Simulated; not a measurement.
# ClCo2I4, RPBE: a self-consistent calculation at fixed positions

Program: an electronic-structure code (development build), plane waves with its own PAW datasets. The cell is a known structure type with other elements put in, then strained and with its atoms displaced. It was generated, and needn't be a real material.

## Input

Lengths are in Å, energies in eV and positions fractional. Keys for the starting density, mixing and convergence are left out.

```yaml
crystal:
  lattice:
    - [6.417745, -0.034882, -0.020918]
    - [-0.034882, 6.275607, 0.033508]
    - [-0.020918, 0.033508, 6.269916]
  atoms:
    - { symbol: Cl, position: [0.995744, 0.001111, 0.990124] }
    - { symbol: Co, position: [0.994407, 0.493444, 0.510919] }
    - { symbol: Co, position: [0.498161, 0.981585, 0.516883] }
    - { symbol: I, position: [0.274592, 0.259143, 0.218501] }
    - { symbol: I, position: [0.285564, 0.727916, 0.792995] }
    - { symbol: I, position: [0.740138, 0.72234, 0.228201] }
    - { symbol: I, position: [0.72115, 0.275694, 0.765461] }
kpoints:
  mp_grid: { grid: [3, 3, 3], shift: [0.0, 0.5, 0.0] }
magnetization:
  spin_polarized: false
scf:
  occupations: { method: fermi_dirac, width: 0.0705 }
  lower_state_search: "off"
hamiltonian:
  pseudopotentials: { kind: paw }
  xc: rpbe
basis:
  ecutwfc: 420
```

## Result

- Free energy: -41428.8579 eV per cell, -5918.4083 eV per atom (its zero depends on the PAW datasets)
- Energy extrapolated to zero smearing: -41428.6897 eV per cell
- Valence electrons: 109
- k-points at the start of the run: 14
- Spin: not polarised

Electrons near each atom are the smooth valence density's integral over a sphere (radii in Å: Cl 1.28, Co 1.39, I 1.40). The spheres may overlap, only waves up to 11 Å⁻¹ are summed, and the values aren't ionic charges.

| Atom | Electrons |
|---|---|
| Cl 1 | 6.16 |
| Co 2 | 15.93 |
| Co 3 | 15.96 |
| I 4 | 14.98 |
| I 5 | 15.00 |
| I 6 | 14.99 |
| I 7 | 14.99 |

Long-wave Fourier components of the smooth valence density, as its integral over the cell times exp(-iG·r), in electrons:

| h k l | d, Å | Re | Im |
|---|---|---|---|
| 1 0 0 | 6.417 | -3.22 | 0.80 |
| 0 1 0 | 6.275 | -1.97 | 0.96 |
| 0 0 1 | 6.269 | -14.9 | 2.90 |
| 1 -1 0 | 4.511 | -22.4 | -0.74 |
| 1 0 -1 | 4.499 | 3.84 | -0.55 |
| 1 0 1 | 4.470 | 3.28 | -5.74 |
| 1 1 0 | 4.462 | -23.1 | -4.03 |
| 0 1 1 | 4.459 | 4.23 | 0.30 |
| 0 1 -1 | 4.412 | 3.91 | 0.27 |
| 1 -1 -1 | 3.683 | 34.1 | 45.8 |
| 1 -1 1 | 3.641 | 28.6 | -47.4 |
| 1 1 1 | 3.641 | 32.5 | 45.8 |
| 1 1 -1 | 3.630 | 31.1 | -40.3 |
| 2 0 0 | 3.209 | -10.6 | 4.24 |

This state isn't known to be the ground state.
